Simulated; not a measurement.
# H6Hg2Ag2, B3LYP: a self-consistent calculation at fixed positions

Program: an electronic-structure code (development build), plane waves with its own PAW datasets. The cell is a known structure type with other elements put in, at an estimated volume. It was generated, and needn't be a real material.

## Input

Lengths are in Å, energies in eV and positions fractional. Keys for the starting density, mixing and convergence are left out.

```yaml
crystal:
  lattice:
    - [5.355235, 0.0, 0.0]
    - [-2.677618, 4.637771, 0.0]
    - [0.0, -3.091844, 5.100499]
  atoms:
    - { symbol: H, position: [0.5375, 0.479, 0.7815] }
    - { symbol: H, position: [0.3025, 0.84, 0.7815] }
    - { symbol: H, position: [0.9415, 0.244, 0.7815] }
    - { symbol: H, position: [0.4625, 0.521, 0.2185] }
    - { symbol: H, position: [0.6975, 0.16, 0.2185] }
    - { symbol: H, position: [0.0585, 0.756, 0.2185] }
    - { symbol: Hg, position: [0.3404, 0.6808, 0.0212] }
    - { symbol: Hg, position: [0.6596, 0.3192, 0.9788] }
    - { symbol: Ag, position: [0.1312, 0.2624, 0.3936] }
    - { symbol: Ag, position: [0.8688, 0.7376, 0.6064] }
kpoints:
  mp_grid: { grid: [3, 3, 2], shift: [0, 0, 0] }
magnetization:
  spin_polarized: false
scf:
  occupations: { method: fermi_dirac, width: 0.0264 }
hamiltonian:
  pseudopotentials: { kind: paw }
  xc: b3lyp
basis:
  ecutwfc: 420
```

## Result

The hybrid ran on the mesh above. Its free energy and density were then corrected to a 4×5×4 mesh, by adding the change that a BLYP run showed between the two meshes.

- Free energy: -42953.9393 eV per cell, -4295.3939 eV per atom (its zero depends on the PAW datasets)
- Valence electrons: 84
- k-points at the start of the run: 10
- Spin: not polarised

Electrons near each atom are the smooth valence density's integral over a sphere (radii in Å: H 0.66, Hg 1.40, Ag 1.40). The spheres may overlap, only waves up to 11 Å⁻¹ are summed, and the values aren't ionic charges.

| Atom | Electrons |
|---|---|
| H 1 | 0.62 |
| H 2 | 0.62 |
| H 3 | 0.62 |
| H 4 | 0.62 |
| H 5 | 0.62 |
| H 6 | 0.62 |
| Hg 7 | 18.66 |
| Hg 8 | 18.66 |
| Ag 9 | 17.86 |
| Ag 10 | 17.86 |

Long-wave Fourier components of the smooth valence density, as its integral over the cell times exp(-iG·r), in electrons:

| h k l | d, Å | Re | Im |
|---|---|---|---|
| 0 0 1 | 5.101 | 8.58 | 0.00 |
| 0 1 -1 | 4.438 | 3.45 | 0.00 |
| 1 0 0 | 4.438 | 3.45 | 0.00 |
| 1 -1 0 | 4.438 | 3.44 | 0.00 |
| 0 1 0 | 3.966 | -15.6 | 0.00 |
| 1 0 -1 | 3.966 | -15.6 | 0.00 |
| 1 -1 1 | 3.966 | -15.6 | 0.00 |
| 0 1 -2 | 2.951 | -40.2 | 0.00 |
| 1 0 1 | 2.951 | -40.2 | 0.00 |
| 1 -1 -1 | 2.951 | -40.2 | 0.00 |
| 1 1 -1 | 2.678 | 44.0 | 0.00 |
| 1 -2 1 | 2.678 | 44.0 | 0.00 |
| 2 -1 0 | 2.678 | 44.0 | 0.00 |
| 0 1 1 | 2.554 | -18.5 | 0.00 |

This state isn't known to be the ground state.
